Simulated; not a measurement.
# Ni2F4, a composed functional: a self-consistent calculation at fixed positions

Program: an electronic-structure code (development build), plane waves with its own PAW datasets. The cell is strained, with displaced atoms. It was generated, and needn't be a real material.

## Input

Lengths are in Å, energies in eV and positions fractional. Keys for the starting density, mixing and convergence are left out.

```yaml
crystal:
  lattice:
    - [4.575493, -0.00387, -0.020486]
    - [-0.00387, 4.637327, 0.01999]
    - [-0.013583, 0.013254, 3.096506]
  atoms:
    - { symbol: Ni, position: [0.004777, 0.00329, 0.960671] }
    - { symbol: Ni, position: [0.537025, 0.546531, 0.479575] }
    - { symbol: F, position: [0.247589, 0.320775, 0.028589] }
    - { symbol: F, position: [0.236619, 0.82268, 0.589843] }
    - { symbol: F, position: [0.698632, 0.706803, 0.973137] }
    - { symbol: F, position: [0.809143, 0.183274, 0.500914] }
kpoints:
  mp_grid: { grid: [4, 4, 6], shift: [0.5, 0.0, 0.5] }
magnetization:
  spin_polarized: false
scf:
  occupations: { method: fermi_dirac }
  lower_state_search: "off"
hamiltonian:
  pseudopotentials: { kind: paw }
  xc: { exchange: pbe, correlation: pbe }
basis:
  ecutwfc: 420
```

## Result

- Free energy: -14909.6507 eV per cell, -2484.9418 eV per atom (its zero depends on the PAW datasets)
- Energy extrapolated to zero smearing: -14909.5638 eV per cell
- Valence electrons: 64
- k-points at the start of the run: 48
- Spin: not polarised

Electrons near each atom are the smooth valence density's integral over a sphere (radii in Å: Ni 1.38, F 0.96). The spheres may overlap, only waves up to 11 Å⁻¹ are summed, and the values aren't ionic charges.

| Atom | Electrons |
|---|---|
| Ni 1 | 18.31 |
| Ni 2 | 17.86 |
| F 3 | 6.69 |
| F 4 | 6.75 |
| F 5 | 6.77 |
| F 6 | 6.72 |

Long-wave Fourier components of the smooth valence density, as its integral over the cell times exp(-iG·r), in electrons:

| h k l | d, Å | Re | Im |
|---|---|---|---|
| 0 1 0 | 4.637 | 1.58 | 4.38 |
| 1 0 0 | 4.575 | 1.32 | 2.31 |
| 1 -1 0 | 3.260 | 29.7 | 4.63 |
| 1 1 0 | 3.254 | 27.0 | -10.3 |
| 0 0 1 | 3.096 | 0.33 | 4.53 |
| 0 1 1 | 2.585 | 13.3 | 3.17 |
| 1 0 -1 | 2.575 | 19.1 | -8.49 |
| 0 1 -1 | 2.565 | 20.1 | -8.66 |
| 1 0 1 | 2.554 | 21.8 | 0.64 |
| 0 2 0 | 2.319 | 8.85 | -5.57 |
| 2 0 0 | 2.288 | 6.09 | -6.50 |
| 1 -1 -1 | 2.259 | 12.8 | 0.86 |
| 1 1 -1 | 2.244 | -15.3 | 1.79 |
| 1 1 1 | 2.243 | -13.3 | 9.59 |

This state isn't known to be the ground state.
